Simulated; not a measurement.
# Sn2Lu2Re2, PBE: a self-consistent calculation at fixed positions

Program: an electronic-structure code (development build), plane waves with its own PAW datasets. The cell is a known structure type with other elements put in, then strained and with its atoms displaced. It was generated, and needn't be a real material.

## Input

Lengths are in Å, energies in eV and positions fractional. Keys for the starting density, mixing and convergence are left out.

```yaml
crystal:
  lattice:
    - [4.478443, 0.061773, -0.103278]
    - [-2.185725, 3.834351, 0.158246]
    - [-0.167835, 0.200047, 7.384373]
  atoms:
    - { symbol: Sn, position: [0.361518, 0.677045, 0.29839] }
    - { symbol: Sn, position: [0.660877, 0.337312, 0.771828] }
    - { symbol: Lu, position: [0.004216, 0.969373, 0.9904] }
    - { symbol: Lu, position: [0.982819, 0.984324, 0.510711] }
    - { symbol: Re, position: [0.324192, 0.664536, 0.697211] }
    - { symbol: Re, position: [0.693954, 0.373713, 0.208987] }
kpoints:
  mp_grid: { grid: [5, 5, 3], shift: [0.5, 0.0, 0.5] }
magnetization:
  spin_polarized: false
scf:
  occupations: { method: fermi_dirac }
  lower_state_search: "off"
hamiltonian:
  pseudopotentials: { kind: paw }
  xc: pbe
basis:
  ecutwfc: 420
```

## Result

- Free energy: -63247.7105 eV per cell, -10541.2851 eV per atom (its zero depends on the PAW datasets)
- Energy extrapolated to zero smearing: -63247.6351 eV per cell
- Valence electrons: 108
- k-points at the start of the run: 38
- Spin: not polarised

Electrons near each atom are the smooth valence density's integral over a sphere (radii in Å: Sn 1.40, Lu 1.40, Re 1.40). The spheres may overlap, only waves up to 11 Å⁻¹ are summed, and the values aren't ionic charges.

| Atom | Electrons |
|---|---|
| Sn 1 | 12.60 |
| Sn 2 | 12.63 |
| Lu 3 | 22.94 |
| Lu 4 | 23.04 |
| Re 5 | 13.78 |
| Re 6 | 13.68 |

Long-wave Fourier components of the smooth valence density, as its integral over the cell times exp(-iG·r), in electrons:

| h k l | d, Å | Re | Im |
|---|---|---|---|
| 0 0 1 | 7.370 | -3.01 | 3.13 |
| 1 0 0 | 3.921 | 19.1 | 2.90 |
| 0 1 0 | 3.860 | 16.4 | 7.67 |
| 1 -1 0 | 3.822 | 20.2 | -4.46 |
| 0 0 2 | 3.685 | 4.28 | -3.40 |
| 0 1 1 | 3.500 | 1.11 | -2.88 |
| 1 -1 -1 | 3.491 | 0.30 | -13.6 |
| 1 0 -1 | 3.480 | -0.46 | 3.46 |
| 1 0 1 | 3.443 | 3.94 | 7.99 |
| 0 1 -1 | 3.344 | -0.91 | -9.29 |
| 1 -1 1 | 3.303 | 1.26 | -11.4 |
| 1 -1 -2 | 2.747 | 44.6 | -2.76 |
| 0 1 2 | 2.743 | 45.0 | 6.65 |
| 1 0 -2 | 2.703 | 43.1 | -0.19 |

This state isn't known to be the ground state.
